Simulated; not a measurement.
# Sr2H2I2, a composed functional: a self-consistent calculation at fixed positions

Program: an electronic-structure code (development build), plane waves with its own PAW datasets. The cell is strained, with displaced atoms. It was generated, and needn't be a real material.

## Input

Lengths are in Å, energies in eV and positions fractional. Keys for the starting density, mixing and convergence are left out.

```yaml
crystal:
  lattice:
    - [4.545503, 0.095677, -0.164838]
    - [0.095677, 4.245517, 0.061928]
    - [-0.318664, 0.119718, 8.55296]
  atoms:
    - { symbol: Sr, position: [0.038161, 0.464014, 0.19513] }
    - { symbol: Sr, position: [0.491497, 0.029419, 0.804969] }
    - { symbol: H, position: [0.036614, 0.04254, 0.992477] }
    - { symbol: H, position: [0.508529, 0.468244, 0.000336] }
    - { symbol: I, position: [0.03713, 0.540352, 0.70273] }
    - { symbol: I, position: [0.49189, 0.001603, 0.297233] }
kpoints:
  mp_grid: { grid: [4, 4, 2], shift: [0.0, 0.5, 0.0] }
magnetization:
  spin_polarized: false
scf:
  occupations: { method: fermi_dirac }
  lower_state_search: "off"
hamiltonian:
  pseudopotentials: { kind: paw }
  xc: { exchange: { rpbe: 0.52, rpw86: 0.48 }, correlation: lda }
basis:
  ecutwfc: 420
```

## Result

- Free energy: -22464.2455 eV per cell, -3744.0409 eV per atom (its zero depends on the PAW datasets)
- Energy extrapolated to zero smearing: -22464.2455 eV per cell
- Valence electrons: 56
- k-points at the start of the run: 16
- Spin: not polarised

Electrons near each atom are the smooth valence density's integral over a sphere (radii in Å: Sr 1.40, H 0.66, I 1.40). The spheres may overlap, only waves up to 11 Å⁻¹ are summed, and the values aren't ionic charges.

| Atom | Electrons |
|---|---|
| Sr 1 | 8.03 |
| Sr 2 | 8.02 |
| H 3 | 0.66 |
| H 4 | 0.66 |
| I 5 | 15.27 |
| I 6 | 15.27 |

Long-wave Fourier components of the smooth valence density, as its integral over the cell times exp(-iG·r), in electrons:

| h k l | d, Å | Re | Im |
|---|---|---|---|
| 0 0 1 | 8.533 | -1.18 | 0.06 |
| 1 0 0 | 4.533 | -0.55 | -5.92 |
| 0 0 2 | 4.266 | -29.2 | 0.09 |
| 0 1 0 | 4.241 | 0.45 | 0.04 |
| 1 0 -1 | 4.132 | -1.12 | -12.3 |
| 1 0 1 | 3.885 | 1.11 | 12.5 |
| 0 1 1 | 3.846 | -3.39 | -14.3 |
| 0 1 -1 | 3.752 | 3.13 | 9.84 |
| 1 0 -2 | 3.229 | 1.99 | 21.8 |
| 1 1 0 | 3.169 | -28.2 | 4.95 |
| 0 1 2 | 3.055 | 1.10 | 16.4 |
| 1 -1 0 | 3.029 | -27.5 | -0.03 |
| 1 1 -1 | 2.999 | 9.56 | -2.55 |
| 1 0 2 | 2.997 | -1.25 | -13.7 |

This state isn't known to be the ground state.
